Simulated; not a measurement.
# Cr2Au4, a composed functional: a self-consistent calculation at fixed positions

Program: an electronic-structure code (development build), plane waves with its own PAW datasets. The cell is a known structure type with other elements put in, at an estimated volume. It was generated, and needn't be a real material.

## Input

Lengths are in Å, energies in eV and positions fractional. Keys for the starting density, mixing and convergence are left out.

```yaml
crystal:
  lattice:
    - [3.04553, 0.0, 0.0]
    - [0.0, 5.274363, 0.0]
    - [0.0, 0.0, 4.866449]
  atoms:
    - { symbol: Cr, position: [0.0, 0.0, 0.0] }
    - { symbol: Cr, position: [0.5, 0.5, 0.5] }
    - { symbol: Au, position: [0.0, 0.351, 0.242] }
    - { symbol: Au, position: [0.5, 0.149, 0.742] }
    - { symbol: Au, position: [0.0, 0.649, 0.758] }
    - { symbol: Au, position: [0.5, 0.851, 0.258] }
kpoints:
  mp_grid: { grid: [6, 4, 4], shift: [0.0, 0.5, 0.0] }
magnetization:
  spin_polarized: false
scf:
  occupations: { method: fermi_dirac }
  lower_state_search: "off"
hamiltonian:
  pseudopotentials: { kind: paw }
  xc:
    exchange: { pbe: { weight: 1.0, kappa: 0.696, mu: 0.1947 } }
    correlation: pbe
basis:
  ecutwfc: 420
```

## Result

- Free energy: -59144.1666 eV per cell, -9857.3611 eV per atom (its zero depends on the PAW datasets)
- Energy extrapolated to zero smearing: -59144.0551 eV per cell
- Valence electrons: 104
- k-points at the start of the run: 24
- Spin: not polarised

Electrons near each atom are the smooth valence density's integral over a sphere (radii in Å: Cr 1.40, Au 1.40). The spheres may overlap, only waves up to 11 Å⁻¹ are summed, and the values aren't ionic charges.

| Atom | Electrons |
|---|---|
| Cr 1 | 16.37 |
| Cr 2 | 16.37 |
| Au 3 | 18.72 |
| Au 4 | 18.72 |
| Au 5 | 18.72 |
| Au 6 | 18.72 |

Long-wave Fourier components of the smooth valence density, as its integral over the cell times exp(-iG·r), in electrons:

| h k l | d, Å | Re | Im |
|---|---|---|---|
| 0 1 1 | 3.577 | 19.4 | 0.00 |
| 0 1 -1 | 3.577 | 19.4 | 0.00 |
| 1 1 0 | 2.637 | -7.14 | 0.00 |
| 1 -1 0 | 2.637 | -7.14 | 0.00 |
| 0 2 0 | 2.637 | 5.12 | 0.00 |
| 1 0 1 | 2.582 | 18.9 | 0.00 |
| 1 0 -1 | 2.582 | 18.9 | 0.00 |
| 0 0 2 | 2.433 | -21.0 | 0.00 |
| 1 1 1 | 2.319 | -28.3 | 0.00 |
| 1 1 -1 | 2.319 | 28.3 | 0.00 |
| 1 -1 1 | 2.319 | 28.3 | 0.00 |
| 1 -1 -1 | 2.319 | -28.3 | 0.00 |
| 0 2 1 | 2.319 | 33.5 | 0.00 |
| 0 2 -1 | 2.319 | -33.5 | 0.00 |

This state isn't known to be the ground state.
